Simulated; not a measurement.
# Pb8Si4Sn2, a composed functional: a self-consistent calculation at fixed positions

Program: an electronic-structure code (development build), plane waves with its own PAW datasets. The cell is a known structure type with other elements put in, then strained and with its atoms displaced. It was generated, and needn't be a real material.

## Input

Lengths are in Å, energies in eV and positions fractional. Keys for the starting density, mixing and convergence are left out.

```yaml
crystal:
  lattice:
    - [6.64111, -0.041156, 0.011349]
    - [-0.073377, 11.725816, 0.033296]
    - [0.006534, 0.010752, 3.766208]
  atoms:
    - { symbol: Pb, position: [0.379601, 0.308047, 0.010571] }
    - { symbol: Pb, position: [0.630908, 0.6916, 0.999522] }
    - { symbol: Pb, position: [0.875403, 0.184569, 0.985569] }
    - { symbol: Pb, position: [0.127937, 0.804748, 0.023914] }
    - { symbol: Si, position: [0.067325, 0.309894, 0.51116] }
    - { symbol: Si, position: [0.94849, 0.674293, 0.494597] }
    - { symbol: Si, position: [0.557902, 0.177716, 0.515164] }
    - { symbol: Si, position: [0.429286, 0.820198, 0.497972] }
    - { symbol: Sn, position: [0.005837, 0.000749, 0.987552] }
    - { symbol: Sn, position: [0.495518, 0.500959, 0.004215] }
    - { symbol: Pb, position: [0.212626, 0.047168, 0.490396] }
    - { symbol: Pb, position: [0.795062, 0.947559, 0.506976] }
    - { symbol: Pb, position: [0.706712, 0.445314, 0.493382] }
    - { symbol: Pb, position: [0.294628, 0.549855, 0.50877] }
kpoints:
  mp_grid: { grid: [3, 2, 5], shift: [0.0, 0.5, 0.0] }
magnetization:
  spin_polarized: false
scf:
  occupations: { method: fermi_dirac }
  lower_state_search: "off"
hamiltonian:
  pseudopotentials: { kind: paw }
  xc: { exchange: b88, correlation: pbe }
basis:
  ecutwfc: 420
```

## Result

- Free energy: -110213.8840 eV per cell, -7872.4203 eV per atom (its zero depends on the PAW datasets)
- Energy extrapolated to zero smearing: -110213.8000 eV per cell
- Valence electrons: 156
- k-points at the start of the run: 15
- Spin: not polarised

Electrons near each atom are the smooth valence density's integral over a sphere (radii in Å: Pb 1.40, Si 1.40, Sn 1.40). The spheres may overlap, only waves up to 11 Å⁻¹ are summed, and the values aren't ionic charges.

| Atom | Electrons |
|---|---|
| Pb 1 | 12.46 |
| Pb 2 | 12.40 |
| Pb 3 | 12.49 |
| Pb 4 | 12.44 |
| Si 5 | 3.25 |
| Si 6 | 3.28 |
| Si 7 | 3.27 |
| Si 8 | 3.26 |
| Sn 9 | 13.72 |
| Sn 10 | 13.70 |
| Pb 11 | 12.60 |
| Pb 12 | 12.54 |
| Pb 13 | 12.51 |
| Pb 14 | 12.60 |

Long-wave Fourier components of the smooth valence density, as its integral over the cell times exp(-iG·r), in electrons:

| h k l | d, Å | Re | Im |
|---|---|---|---|
| 0 1 0 | 11.725 | 0.56 | 0.24 |
| 1 0 0 | 6.641 | -0.39 | -1.05 |
| 0 2 0 | 5.862 | 19.3 | -0.66 |
| 1 -1 0 | 5.809 | 42.0 | -0.89 |
| 1 1 0 | 5.748 | 42.7 | 0.70 |
| 1 -2 0 | 4.422 | 1.25 | 0.29 |
| 1 2 0 | 4.368 | -1.34 | -1.66 |
| 0 3 0 | 3.908 | 0.40 | -1.08 |
| 0 0 1 | 3.766 | 12.1 | -0.44 |
| 0 1 1 | 3.592 | 1.14 | 1.04 |
| 0 1 -1 | 3.580 | -1.18 | -0.63 |
| 1 -3 0 | 3.387 | 6.29 | 0.43 |
| 1 3 0 | 3.350 | 7.77 | -0.83 |
| 2 0 0 | 3.320 | -7.07 | 0.63 |

This state isn't known to be the ground state.
